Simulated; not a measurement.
# LaS2Rb, r2SCAN: a self-consistent calculation at fixed positions

Program: an electronic-structure code (development build), plane waves with its own PAW datasets. The cell matches entry 4030785 of the Crystallography Open Database, at 1.040 times its volume per atom.

## Input

Lengths are in Å, energies in eV and positions fractional. Keys for the starting density, mixing and convergence are left out.

```yaml
crystal:
  lattice:
    - [4.352847, 0.0, 0.0]
    - [-2.176424, 3.769681, 0.0]
    - [-2.176424, 1.25656, 7.744472]
  atoms:
    - { symbol: La, position: [0.5, 0.5, 0.5] }
    - { symbol: S, position: [0.2337, 0.7663, 0.7011] }
    - { symbol: S, position: [0.7663, 0.2337, 0.2989] }
    - { symbol: Rb, position: [0.0, 0.0, 0.0] }
kpoints:
  mp_grid: { grid: [5, 5, 3], shift: [0.0, 0.0, 0.5] }
magnetization:
  spin_polarized: false
scf:
  occupations: { method: cold, width: 0.1247 }
  lower_state_search: "off"
hamiltonian:
  pseudopotentials: { kind: paw }
  xc: r2scan
basis:
  ecutwfc: 500
```

## Result

- Free energy: -11363.0189 eV per cell, -2840.7547 eV per atom (its zero depends on the PAW datasets)
- Energy extrapolated to zero smearing: -11363.0189 eV per cell
- Valence electrons: 32
- k-points at the start of the run: 24
- Spin: not polarised

Electrons near each atom are the smooth valence density's integral over a sphere (radii in Å: La 1.40, S 1.32, Rb 1.40). The spheres may overlap, only waves up to 11 Å⁻¹ are summed, and the values aren't ionic charges.

| Atom | Electrons |
|---|---|
| La 1 | 8.09 |
| S 2 | 5.35 |
| S 3 | 5.35 |
| Rb 4 | 7.47 |

Long-wave Fourier components of the smooth valence density, as its integral over the cell times exp(-iG·r), in electrons:

| h k l | d, Å | Re | Im |
|---|---|---|---|
| 0 0 1 | 7.745 | -4.66 | 0.00 |
| 0 0 2 | 3.872 | 4.80 | 0.00 |
| 0 1 0 | 3.721 | 0.69 | 0.00 |
| 1 0 0 | 3.721 | 0.69 | 0.00 |
| 1 -1 -1 | 3.721 | 0.69 | 0.00 |
| 0 1 1 | 3.586 | 3.34 | 0.00 |
| 1 0 -1 | 3.586 | 3.34 | 0.00 |
| 1 -1 0 | 3.586 | 3.34 | 0.00 |
| 0 1 -1 | 3.162 | 14.2 | 0.00 |
| 1 0 1 | 3.162 | 14.2 | 0.00 |
| 1 -1 -2 | 3.162 | 14.2 | 0.00 |
| 0 1 2 | 2.928 | 2.75 | 0.00 |
| 1 -1 1 | 2.928 | 2.75 | 0.00 |
| 1 0 -2 | 2.928 | 2.75 | 0.00 |

This state isn't known to be the ground state.
